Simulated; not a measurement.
# Al4Ti2, r2SCAN +U: a self-consistent calculation at fixed positions

Program: an electronic-structure code (development build), plane waves with its own PAW datasets. The cell is a slab in vacuum. It was generated, and needn't be a real material.

## Input

Lengths are in Å, energies in eV and positions fractional. Keys for the starting density, mixing and convergence are left out.

```yaml
crystal:
  lattice:
    - [6.647232, 0.0, 0.0]
    - [-1.335622, -3.726441, 0.0]
    - [0.0, 0.0, 19.17575669]
  atoms:
    - { symbol: Al, position: [0.032921, 0.008842, 0.55592668] }
    - { symbol: Al, position: [0.363908, 0.183727, 0.44930494] }
    - { symbol: Al, position: [0.689407, 0.841546, 0.44326804] }
    - { symbol: Ti, position: [0.74825, 0.35985, 0.55673197], spin: -3.24 }
    - { symbol: Ti, position: [0.315835, 0.65142, 0.55044072], spin: -3.24 }
    - { symbol: Al, position: [0.994454, 0.486948, 0.44633657] }
kpoints:
  mp_grid: { grid: [3, 5, 1], shift: [0.0, 0.0, 0.0] }
magnetization:
  spin_polarized: true
scf:
  occupations: { method: fermi_dirac }
  lower_state_search: "off"
hamiltonian:
  pseudopotentials: { kind: paw }
  xc: r2scan
  hubbard:
    projectors: all-electron-ortho-atomic
    sites: [{ species: Ti, l: d, u_eff: 5.95 }]
efield:
  axis: 3
  dipole_correction: true
  amplitude: 0.123
basis:
  ecutwfc: 500
```

## Result

- Free energy: -7160.2186 eV per cell, -1193.3698 eV per atom (its zero depends on the PAW datasets)
- Valence electrons: 36
- Spin: collinear
- Total spin moment of the cell: about -5.1 μB

Electrons near each atom are the smooth valence density's integral over a sphere (radii in Å: Al 1.40, Ti 1.40). The spheres may overlap, only waves up to 11 Å⁻¹ are summed, and the values aren't ionic charges. The spin moments are the program's own, from other spheres that don't overlap.

| Atom | Electrons | Spin moment, μB |
|---|---|---|
| Al 1 | 2.15 | 0.02 |
| Al 2 | 1.90 | 0.02 |
| Al 3 | 1.92 | 0.03 |
| Ti 4 | 10.81 | -1.93 |
| Ti 5 | 10.82 | -1.90 |
| Al 6 | 1.98 | 0.05 |

Long-wave Fourier components of the smooth valence density, as its integral over the cell times exp(-iG·r), in electrons:

| h k l | d, Å | Re | Im |
|---|---|---|---|
| 0 0 1 | 19.176 | -33.2 | 5.89 |
| 0 0 2 | 9.588 | 25.6 | -10.9 |
| 0 0 3 | 6.392 | -15.6 | 14.3 |
| 1 0 0 | 6.257 | -2.25 | 0.87 |
| 1 0 1 | 5.949 | 1.90 | -1.27 |
| 1 0 -1 | 5.949 | 2.50 | -0.06 |
| 1 0 2 | 5.240 | -1.47 | 1.37 |
| 1 0 -2 | 5.240 | -2.53 | -1.10 |
| 0 0 4 | 4.794 | 5.81 | -15.8 |
| 1 0 3 | 4.471 | 0.96 | -1.28 |
| 1 0 -3 | 4.471 | 2.20 | 2.40 |
| 0 0 5 | 3.835 | 2.18 | 15.1 |
| 1 -1 0 | 3.818 | -9.87 | 1.63 |
| 1 0 4 | 3.805 | -0.41 | 1.09 |

This state isn't known to be the ground state.
